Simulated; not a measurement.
# Pt3S3SeCs2, RPBE: a self-consistent calculation at fixed positions

Program: an electronic-structure code (development build), plane waves with its own PAW datasets. The cell is a crystal's, with a point defect. It was generated, and needn't be a real material.

## Input

Lengths are in Å, energies in eV and positions fractional. Keys for the starting density, mixing and convergence are left out.

```yaml
crystal:
  lattice:
    - [-5.437503, -0.049701, 3.188711]
    - [5.350267, -0.035513, 3.040451]
    - [-0.034735, 6.636317, 3.0239]
  atoms:
    - { symbol: Pt, position: [0.02564, 0.033618, 0.963747] }
    - { symbol: S, position: [0.723007, 0.084106, 0.241837] }
    - { symbol: S, position: [0.312925, 0.968127, 0.765233] }
    - { symbol: S, position: [0.940763, 0.271407, 0.788897] }
    - { symbol: Se, position: [0.061387, 0.691458, 0.21707] }
    - { symbol: Pt, position: [0.990433, 0.468738, 0.014065] }
    - { symbol: Pt, position: [0.517993, 0.005873, 0.986595] }
    - { symbol: Cs, position: [0.642605, 0.667512, 0.679826] }
    - { symbol: Cs, position: [0.335504, 0.326248, 0.326264] }
kpoints:
  mp_grid: { grid: [4, 4, 3], shift: [0.0, 0.5, 0.5] }
magnetization:
  spin_polarized: false
scf:
  occupations: { method: fermi_dirac, width: 0.0272 }
  lower_state_search: "off"
hamiltonian:
  pseudopotentials: { kind: paw }
  xc: rpbe
basis:
  ecutwfc: 420
```

## Result

- Free energy: -57166.4149 eV per cell, -6351.8239 eV per atom (its zero depends on the PAW datasets)
- Energy extrapolated to zero smearing: -57166.4149 eV per cell
- Valence electrons: 106
- k-points at the start of the run: 24
- Spin: not polarised

Electrons near each atom are the smooth valence density's integral over a sphere (radii in Å: Pt 1.40, S 1.32, Se 1.40, Cs 1.40). The spheres may overlap, only waves up to 11 Å⁻¹ are summed, and the values aren't ionic charges.

| Atom | Electrons |
|---|---|
| Pt 1 | 17.29 |
| S 2 | 5.63 |
| S 3 | 5.55 |
| S 4 | 6.09 |
| Se 5 | 15.53 |
| Pt 6 | 17.66 |
| Pt 7 | 17.32 |
| Cs 8 | 6.73 |
| Cs 9 | 6.73 |

Long-wave Fourier components of the smooth valence density, as its integral over the cell times exp(-iG·r), in electrons:

| h k l | d, Å | Re | Im |
|---|---|---|---|
| 0 0 1 | 6.677 | 46.7 | -5.74 |
| 1 -1 0 | 5.392 | -20.3 | -1.83 |
| 1 0 0 | 5.097 | 22.6 | -3.54 |
| 1 0 1 | 5.008 | 14.5 | -9.50 |
| 0 1 0 | 4.987 | 11.9 | 0.34 |
| 0 1 1 | 4.911 | 21.3 | 5.62 |
| 1 -1 -1 | 4.199 | -13.3 | -8.21 |
| 1 -1 1 | 4.191 | -27.9 | 12.5 |
| 1 0 -1 | 3.492 | 21.2 | 8.02 |
| 0 1 -1 | 3.454 | 6.77 | -12.4 |
| 1 0 2 | 3.408 | 6.58 | 1.28 |
| 0 1 2 | 3.379 | 22.8 | -0.35 |
| 0 0 2 | 3.338 | 10.2 | 2.37 |
| 1 1 1 | 3.113 | 14.2 | -1.90 |

This state isn't known to be the ground state.
